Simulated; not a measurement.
# CoV2O6, a composed functional: a self-consistent calculation at fixed positions

Program: an electronic-structure code (development build), plane waves with its own PAW datasets. The cell matches entry 2002322 of the Crystallography Open Database, at 1.025 times its volume per atom.

## Input

Lengths are in Å, energies in eV and positions fractional. Keys for the starting density, mixing and convergence are left out.

```yaml
crystal:
  lattice:
    - [0.0, 3.537456, 0.0]
    - [4.666861, -1.768728, 0.0]
    - [2.454256, 0.0, -6.214578]
  atoms:
    - { symbol: Co, position: [0.0, 0.0, 0.0] }
    - { symbol: V, position: [0.8148, 0.6126, 0.6554] }
    - { symbol: V, position: [0.2022, 0.3874, 0.3446] }
    - { symbol: O, position: [0.673, 0.308, 0.89] }
    - { symbol: O, position: [0.365, 0.692, 0.11] }
    - { symbol: O, position: [0.978, 0.93, 0.723] }
    - { symbol: O, position: [0.048, 0.07, 0.277] }
    - { symbol: O, position: [0.708, 0.384, 0.436] }
    - { symbol: O, position: [0.324, 0.616, 0.564] }
kpoints:
  mp_grid: { grid: [3, 3, 2], shift: [0, 0, 0] }
magnetization:
  spin_polarized: false
scf:
  occupations: { method: fermi_dirac }
hamiltonian:
  pseudopotentials: { kind: paw }
  xc:
    exchange: pbe
    correlation: pbe
    exx: { coeff: 0.333, omega: 0.101 }
basis:
  ecutwfc: 420
```

## Result

The hybrid ran on the mesh above. Its free energy and density were then corrected to a 6×4×3 mesh, by adding the change that a PBE run showed between the two meshes.

- Free energy: -14349.2488 eV per cell, -1594.3610 eV per atom (its zero depends on the PAW datasets)
- Valence electrons: 79
- k-points at the start of the run: 8
- Spin: not polarised

Electrons near each atom are the smooth valence density's integral over a sphere (radii in Å: Co 1.39, V 1.40, O 0.95). The spheres may overlap, only waves up to 11 Å⁻¹ are summed, and the values aren't ionic charges.

| Atom | Electrons |
|---|---|
| Co 1 | 16.27 |
| V 2 | 14.08 |
| V 3 | 14.08 |
| O 4 | 5.71 |
| O 5 | 5.71 |
| O 6 | 5.74 |
| O 7 | 5.74 |
| O 8 | 5.82 |
| O 9 | 5.82 |

Long-wave Fourier components of the smooth valence density, as its integral over the cell times exp(-iG·r), in electrons:

| h k l | d, Å | Re | Im |
|---|---|---|---|
| 0 0 1 | 6.215 | -0.70 | 0.00 |
| 0 1 1 | 4.396 | 13.8 | 0.00 |
| 0 1 0 | 4.341 | -2.84 | 0.00 |
| 1 -1 0 | 3.276 | 19.3 | -0.07 |
| 1 0 0 | 3.276 | 19.3 | -0.07 |
| 0 1 2 | 3.128 | 28.2 | 0.00 |
| 0 0 2 | 3.107 | 5.82 | 0.00 |
| 1 0 1 | 3.079 | -9.07 | 1.53 |
| 1 -1 -1 | 3.079 | -9.07 | 1.53 |
| 0 1 -1 | 3.069 | 31.4 | 0.00 |
| 1 0 -1 | 2.745 | 21.6 | -0.58 |
| 1 -1 1 | 2.745 | 21.6 | -0.58 |
| 1 0 2 | 2.429 | 0.88 | 1.55 |
| 1 -1 -2 | 2.429 | 0.88 | 1.55 |

This state isn't known to be the ground state.
